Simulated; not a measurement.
# K2TeBr6, r2SCAN: a self-consistent calculation at fixed positions

Program: an electronic-structure code (development build), plane waves with its own PAW datasets. The cell is disordered. It was generated, and needn't be a real material.

## Input

Lengths are in Å, energies in eV and positions fractional. Keys for the starting density, mixing and convergence are left out.

```yaml
crystal:
  lattice:
    - [6.128636, -0.297306, 0.957908]
    - [0.029955, 7.044716, -1.258525]
    - [-0.230893, 0.938479, 7.452821]
  atoms:
    - { symbol: K, position: [0.241771, 0.64228, 0.335378] }
    - { symbol: K, position: [0.451915, 0.346779, 0.73485] }
    - { symbol: Te, position: [0.270968, 0.118648, 0.159911] }
    - { symbol: Br, position: [0.593812, 0.77887, 0.949159] }
    - { symbol: Br, position: [0.819795, 0.144976, 0.015056] }
    - { symbol: Br, position: [0.725778, 0.836195, 0.502641] }
    - { symbol: Br, position: [0.939303, 0.226878, 0.482997] }
    - { symbol: Br, position: [0.09306, 0.943015, 0.717182] }
    - { symbol: Br, position: [0.968619, 0.540069, 0.948698] }
kpoints:
  mp_grid: { grid: [3, 3, 3], shift: [0.0, 0.5, 0.0] }
magnetization:
  spin_polarized: false
scf:
  occupations: { method: fermi_dirac }
  lower_state_search: "off"
hamiltonian:
  pseudopotentials: { kind: paw }
  xc: r2scan
basis:
  ecutwfc: 500
```

## Result

- Free energy: -26840.2281 eV per cell, -2982.2476 eV per atom (its zero depends on the PAW datasets)
- Energy extrapolated to zero smearing: -26840.0639 eV per cell
- Valence electrons: 76
- k-points at the start of the run: 14
- Spin: not polarised

Electrons near each atom are the smooth valence density's integral over a sphere (radii in Å: K 1.40, Te 1.40, Br 1.40). The spheres may overlap, only waves up to 11 Å⁻¹ are summed, and the values aren't ionic charges.

| Atom | Electrons |
|---|---|
| K 1 | 7.79 |
| K 2 | 7.78 |
| Te 3 | 13.77 |
| Br 4 | 5.92 |
| Br 5 | 5.85 |
| Br 6 | 5.96 |
| Br 7 | 5.96 |
| Br 8 | 5.91 |
| Br 9 | 5.90 |

Long-wave Fourier components of the smooth valence density, as its integral over the cell times exp(-iG·r), in electrons:

| h k l | d, Å | Re | Im |
|---|---|---|---|
| 0 0 1 | 7.457 | 7.09 | -2.39 |
| 0 1 0 | 7.132 | 9.73 | -5.79 |
| 1 0 0 | 6.155 | 3.97 | -9.15 |
| 0 1 -1 | 5.271 | 4.23 | 0.40 |
| 0 1 1 | 5.045 | 0.65 | -9.67 |
| 1 0 1 | 5.036 | -14.9 | -3.12 |
| 1 -1 0 | 4.816 | 7.81 | 0.36 |
| 1 1 0 | 4.517 | -3.51 | -2.78 |
| 1 0 -1 | 4.503 | 9.48 | 0.37 |
| 1 -1 1 | 4.283 | 1.35 | -1.28 |
| 1 1 1 | 3.962 | -15.7 | 0.37 |
| 1 -1 -1 | 3.844 | -3.15 | -12.3 |
| 1 1 -1 | 3.772 | -1.80 | -11.8 |
| 0 0 2 | 3.728 | 0.86 | -2.76 |

This state isn't known to be the ground state.
